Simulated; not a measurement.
# K4N6Pb4, a composed functional: a self-consistent calculation at fixed positions

Program: an electronic-structure code (development build), plane waves with its own PAW datasets. The cell is a known structure type with other elements put in, at an estimated volume. It was generated, and needn't be a real material.

## Input

Lengths are in Å, energies in eV and positions fractional. Keys for the starting density, mixing and convergence are left out.

```yaml
crystal:
  lattice:
    - [-4.195203, 4.195203, 4.195203]
    - [4.195203, -4.195203, 4.195203]
    - [4.195203, 4.195203, -4.195203]
  atoms:
    - { symbol: K, position: [0.0464, 0.0464, 0.0464] }
    - { symbol: K, position: [0.5, 0.0, 0.4536] }
    - { symbol: K, position: [0.4536, 0.5, 0.0] }
    - { symbol: K, position: [0.0, 0.4536, 0.5] }
    - { symbol: "N", position: [0.25, 0.5387, 0.2887] }
    - { symbol: "N", position: [0.75, 0.9613, 0.2113] }
    - { symbol: "N", position: [0.2887, 0.25, 0.5387] }
    - { symbol: "N", position: [0.2113, 0.75, 0.9613] }
    - { symbol: "N", position: [0.5387, 0.2887, 0.25] }
    - { symbol: "N", position: [0.9613, 0.2113, 0.75] }
    - { symbol: Pb, position: [0.5124, 0.5124, 0.5124] }
    - { symbol: Pb, position: [0.5, 0.0, 0.9876] }
    - { symbol: Pb, position: [0.9876, 0.5, 0.0] }
    - { symbol: Pb, position: [0.0, 0.9876, 0.5] }
kpoints:
  mp_grid: { grid: [3, 3, 3], shift: [0.0, 0.0, 0.0] }
magnetization:
  spin_polarized: false
scf:
  occupations: { method: fermi_dirac }
  lower_state_search: "off"
hamiltonian:
  pseudopotentials: { kind: paw }
  xc: { exchange: { rpw86: 0.85, rpbe: 0.15 }, correlation: pbesol }
basis:
  ecutwfc: 420
```

## Result

- Free energy: -56538.6378 eV per cell, -4038.4741 eV per atom (its zero depends on the PAW datasets)
- Energy extrapolated to zero smearing: -56538.4214 eV per cell
- Valence electrons: 122
- k-points at the start of the run: 4
- Spin: not polarised

Electrons near each atom are the smooth valence density's integral over a sphere (radii in Å: K 1.40, N 1.02, Pb 1.40). The spheres may overlap, only waves up to 11 Å⁻¹ are summed, and the values aren't ionic charges.

| Atom | Electrons |
|---|---|
| K 1 | 7.92 |
| K 2 | 7.92 |
| K 3 | 7.92 |
| K 4 | 7.92 |
| N 5 | 4.67 |
| N 6 | 4.67 |
| N 7 | 4.67 |
| N 8 | 4.67 |
| N 9 | 4.67 |
| N 10 | 4.67 |
| Pb 11 | 12.20 |
| Pb 12 | 12.20 |
| Pb 13 | 12.20 |
| Pb 14 | 12.20 |

Long-wave Fourier components of the smooth valence density, as its integral over the cell times exp(-iG·r), in electrons:

| h k l | d, Å | Re | Im |
|---|---|---|---|
| 0 0 1 | 5.933 | 0.00 | -9.32 |
| 0 1 0 | 5.933 | 0.00 | -9.32 |
| 0 1 -1 | 5.933 | 0.00 | 9.32 |
| 1 0 0 | 5.933 | 0.00 | -9.32 |
| 1 0 -1 | 5.933 | 0.00 | -9.32 |
| 1 -1 0 | 5.933 | 0.00 | 9.32 |
| 1 1 -1 | 4.195 | -21.6 | 0.00 |
| 1 -1 1 | 4.195 | -21.6 | 0.00 |
| 1 -1 -1 | 4.195 | -21.6 | 0.00 |
| 0 1 1 | 3.425 | 2.49 | 4.77 |
| 0 1 -2 | 3.425 | 2.49 | 4.77 |
| 0 2 -1 | 3.425 | -2.49 | 4.77 |
| 1 0 1 | 3.425 | 2.49 | 4.77 |
| 1 0 -2 | 3.425 | -2.49 | -4.77 |

This state isn't known to be the ground state.
